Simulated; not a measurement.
# Co2SnNb, PBE: a self-consistent calculation at fixed positions

Program: an electronic-structure code (development build), plane waves with its own PAW datasets. The cell is a known structure type with other elements put in, then strained and with its atoms displaced. It was generated, and needn't be a real material.

## Input

Lengths are in Å, energies in eV and positions fractional. Keys for the starting density, mixing and convergence are left out.

```yaml
crystal:
  lattice:
    - [-0.068706, 3.026916, 3.026936]
    - [3.033014, -0.06392, 3.02215]
    - [3.016408, 3.005525, -0.047315]
  atoms:
    - { symbol: Co, position: [0.267638, 0.246158, 0.232819] }
    - { symbol: Co, position: [0.731772, 0.741809, 0.771449] }
    - { symbol: Sn, position: [0.987131, 0.974673, 0.014816] }
    - { symbol: Nb, position: [0.477389, 0.513323, 0.531288] }
kpoints:
  mp_grid: { grid: [5, 5, 5], shift: [0.5, 0.5, 0.0] }
magnetization:
  spin_polarized: false
scf:
  occupations: { method: fermi_dirac }
  lower_state_search: "off"
hamiltonian:
  pseudopotentials: { kind: paw }
  xc: pbe
basis:
  ecutwfc: 420
```

## Result

- Free energy: -20829.0224 eV per cell, -5207.2556 eV per atom (its zero depends on the PAW datasets)
- Energy extrapolated to zero smearing: -20828.9393 eV per cell
- Valence electrons: 61
- k-points at the start of the run: 63
- Spin: not polarised

Electrons near each atom are the smooth valence density's integral over a sphere (radii in Å: Co 1.39, Sn 1.40, Nb 1.40). The spheres may overlap, only waves up to 11 Å⁻¹ are summed, and the values aren't ionic charges.

| Atom | Electrons |
|---|---|
| Co 1 | 17.02 |
| Co 2 | 17.02 |
| Sn 3 | 12.67 |
| Nb 4 | 11.50 |

Long-wave Fourier components of the smooth valence density, as its integral over the cell times exp(-iG·r), in electrons:

| h k l | d, Å | Re | Im |
|---|---|---|---|
| 1 0 0 | 3.560 | -1.75 | -0.40 |
| 0 1 0 | 3.553 | 0.83 | 2.15 |
| 0 0 1 | 3.527 | 4.74 | 0.66 |
| 1 1 1 | 3.455 | 1.43 | 2.43 |
| 0 1 1 | 3.058 | -10.5 | -2.03 |
| 1 1 0 | 3.048 | -10.4 | 1.38 |
| 1 0 1 | 3.047 | -10.4 | -0.19 |
| 1 -1 0 | 2.189 | 30.6 | -0.23 |
| 1 0 -1 | 2.178 | 29.7 | 2.72 |
| 0 1 -1 | 2.170 | 30.1 | 2.95 |
| 1 2 1 | 2.140 | 29.7 | 2.10 |
| 2 1 1 | 2.139 | 29.8 | 1.86 |
| 1 1 2 | 2.129 | 29.5 | -0.77 |
| 1 -1 -1 | 1.864 | 5.74 | -1.34 |

This state isn't known to be the ground state.
